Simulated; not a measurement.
# S4Cu2Ag2, r2SCAN: a self-consistent calculation at fixed positions

Program: an electronic-structure code (development build), plane waves with its own PAW datasets. The cell is a known structure type with other elements put in, at an estimated volume. It was generated, and needn't be a real material.

## Input

Lengths are in Å, energies in eV and positions fractional. Keys for the starting density, mixing and convergence are left out.

```yaml
crystal:
  lattice:
    - [3.96962332, 3.96122043, 0.0]
    - [3.96962332, -3.96122043, 0.0]
    - [3.82169321, 0.0, -4.81832472]
  atoms:
    - { symbol: S, position: [0.998, 0.68, 0.773] }
    - { symbol: S, position: [0.68, 0.998, 0.273] }
    - { symbol: Cu, position: [0.6173, 0.3747, 0.989] }
    - { symbol: Cu, position: [0.3747, 0.6173, 0.489] }
    - { symbol: S, position: [0.511, 0.275, 0.713] }
    - { symbol: S, position: [0.275, 0.511, 0.213] }
    - { symbol: Ag, position: [0.0947, 0.9053, 0.0] }
    - { symbol: Ag, position: [0.9053, 0.0947, 0.5] }
kpoints:
  mp_grid: { grid: [4, 4, 4], shift: [0.5, 0.5, 0.0] }
magnetization:
  spin_polarized: true
scf:
  occupations: { method: fermi_dirac }
hamiltonian:
  pseudopotentials: { kind: paw }
  xc: r2scan
basis:
  ecutwfc: 500
```

## Result

- Free energy: -32094.2272 eV per cell, -4011.7784 eV per atom (its zero depends on the PAW datasets)
- Energy extrapolated to zero smearing: -32094.1322 eV per cell
- Valence electrons: 100
- k-points at the start of the run: 22
- Spin: collinear, with every site's spin moment under 0.01 μB

Electrons near each atom are the smooth valence density's integral over a sphere (radii in Å: S 1.32, Cu 1.40, Ag 1.40). The spheres may overlap, only waves up to 11 Å⁻¹ are summed, and the values aren't ionic charges.

| Atom | Electrons |
|---|---|
| S 1 | 5.47 |
| S 2 | 5.47 |
| Cu 3 | 18.97 |
| Cu 4 | 18.97 |
| S 5 | 5.40 |
| S 6 | 5.40 |
| Ag 7 | 18.16 |
| Ag 8 | 18.16 |

Long-wave Fourier components of the smooth valence density, as its integral over the cell times exp(-iG·r), in electrons:

| h k l | d, Å | Re | Im |
|---|---|---|---|
| 0 1 0 | 4.892 | -0.51 | -0.62 |
| 1 0 0 | 4.892 | -0.51 | -0.62 |
| 0 1 1 | 4.801 | 1.09 | -6.27 |
| 1 0 1 | 4.801 | -1.09 | 6.27 |
| 1 -1 0 | 3.961 | 10.1 | 0.00 |
| 1 1 0 | 3.110 | 54.1 | 11.8 |
| 1 -1 1 | 3.060 | 12.0 | -52.3 |
| 1 -1 -1 | 3.060 | -12.0 | -52.3 |
| 1 1 2 | 3.018 | 56.0 | -4.81 |
| 0 1 -1 | 2.814 | -2.08 | -3.73 |
| 1 0 -1 | 2.814 | 2.08 | 3.73 |
| 0 2 1 | 2.803 | -2.05 | 41.6 |
| 2 0 1 | 2.803 | 2.05 | -41.6 |
| 0 1 2 | 2.761 | -0.70 | -1.91 |

This state isn't known to be the ground state.
